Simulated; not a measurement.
# Pd5Ba2LaSe6, a composed functional: a self-consistent calculation at fixed positions

Program: an electronic-structure code (development build), plane waves with its own PAW datasets. The cell is a known structure type with other elements put in, then strained and with its atoms displaced. It was generated, and needn't be a real material.

## Input

Lengths are in Å, energies in eV and positions fractional. Keys for the starting density, mixing and convergence are left out.

```yaml
crystal:
  lattice:
    - [0.013322, 4.309531, -0.013295]
    - [6.909538, -2.132858, -0.020363]
    - [0.978449, 0.038089, -11.252027]
  atoms:
    - { symbol: Pd, position: [0.027692, 0.036505, 0.758927] }
    - { symbol: Pd, position: [0.975183, 0.945425, 0.252386] }
    - { symbol: Pd, position: [0.010343, 0.994808, 0.002774] }
    - { symbol: Ba, position: [0.242244, 0.499466, 0.295475] }
    - { symbol: Ba, position: [0.744069, 0.500992, 0.700078] }
    - { symbol: La, position: [0.515568, 0.012472, 0.511289] }
    - { symbol: Se, position: [0.1497, 0.303468, 0.905831] }
    - { symbol: Se, position: [0.844186, 0.680329, 0.106396] }
    - { symbol: Se, position: [0.143612, 0.270088, 0.563094] }
    - { symbol: Se, position: [0.863161, 0.726807, 0.447368] }
    - { symbol: Pd, position: [0.338351, 0.686328, 0.959603] }
    - { symbol: Pd, position: [0.645634, 0.296531, 0.025801] }
    - { symbol: Se, position: [0.395002, 0.817789, 0.750781] }
    - { symbol: Se, position: [0.598768, 0.17829, 0.245089] }
kpoints:
  mp_grid: { grid: [5, 3, 2], shift: [0.0, 0.0, 0.0] }
magnetization:
  spin_polarized: false
scf:
  occupations: { method: cold, width: 0.0124 }
  lower_state_search: "off"
hamiltonian:
  pseudopotentials: { kind: paw }
  xc: { exchange: { rpbe: 0.88, rpw86: 0.12 }, correlation: lda }
basis:
  ecutwfc: 420
```

## Result

- Free energy: -86685.3141 eV per cell, -6191.8081 eV per atom (its zero depends on the PAW datasets)
- Energy extrapolated to zero smearing: -86685.3139 eV per cell
- Valence electrons: 217
- k-points at the start of the run: 16
- Spin: not polarised

Electrons near each atom are the smooth valence density's integral over a sphere (radii in Å: Pd 1.40, Ba 1.40, La 1.40, Se 1.40). The spheres may overlap, only waves up to 11 Å⁻¹ are summed, and the values aren't ionic charges.

| Atom | Electrons |
|---|---|
| Pd 1 | 17.30 |
| Pd 2 | 17.27 |
| Pd 3 | 17.40 |
| Ba 4 | 7.44 |
| Ba 5 | 7.45 |
| La 6 | 8.26 |
| Se 7 | 15.30 |
| Se 8 | 15.20 |
| Se 9 | 15.28 |
| Se 10 | 15.23 |
| Pd 11 | 17.19 |
| Pd 12 | 17.25 |
| Se 13 | 15.25 |
| Se 14 | 15.15 |

Long-wave Fourier components of the smooth valence density, as its integral over the cell times exp(-iG·r), in electrons:

| h k l | d, Å | Re | Im |
|---|---|---|---|
| 0 0 1 | 11.248 | 33.3 | 1.85 |
| 0 1 0 | 6.888 | 27.4 | 0.67 |
| 0 1 1 | 6.126 | -0.05 | -0.84 |
| 0 1 -1 | 5.651 | -4.92 | -2.47 |
| 0 0 2 | 5.624 | 10.7 | 0.09 |
| 0 1 2 | 4.563 | -29.1 | -3.63 |
| 0 1 -2 | 4.175 | -17.3 | -4.52 |
| 1 0 0 | 4.120 | 30.4 | -1.83 |
| 1 -1 0 | 4.106 | 28.3 | -4.22 |
| 1 0 1 | 3.910 | 34.5 | -3.43 |
| 1 -1 -1 | 3.884 | 28.2 | -0.64 |
| 1 -1 1 | 3.831 | -30.4 | -0.82 |
| 1 0 -1 | 3.828 | -32.8 | -1.07 |
| 0 0 3 | 3.749 | 15.2 | 6.00 |

This state isn't known to be the ground state.
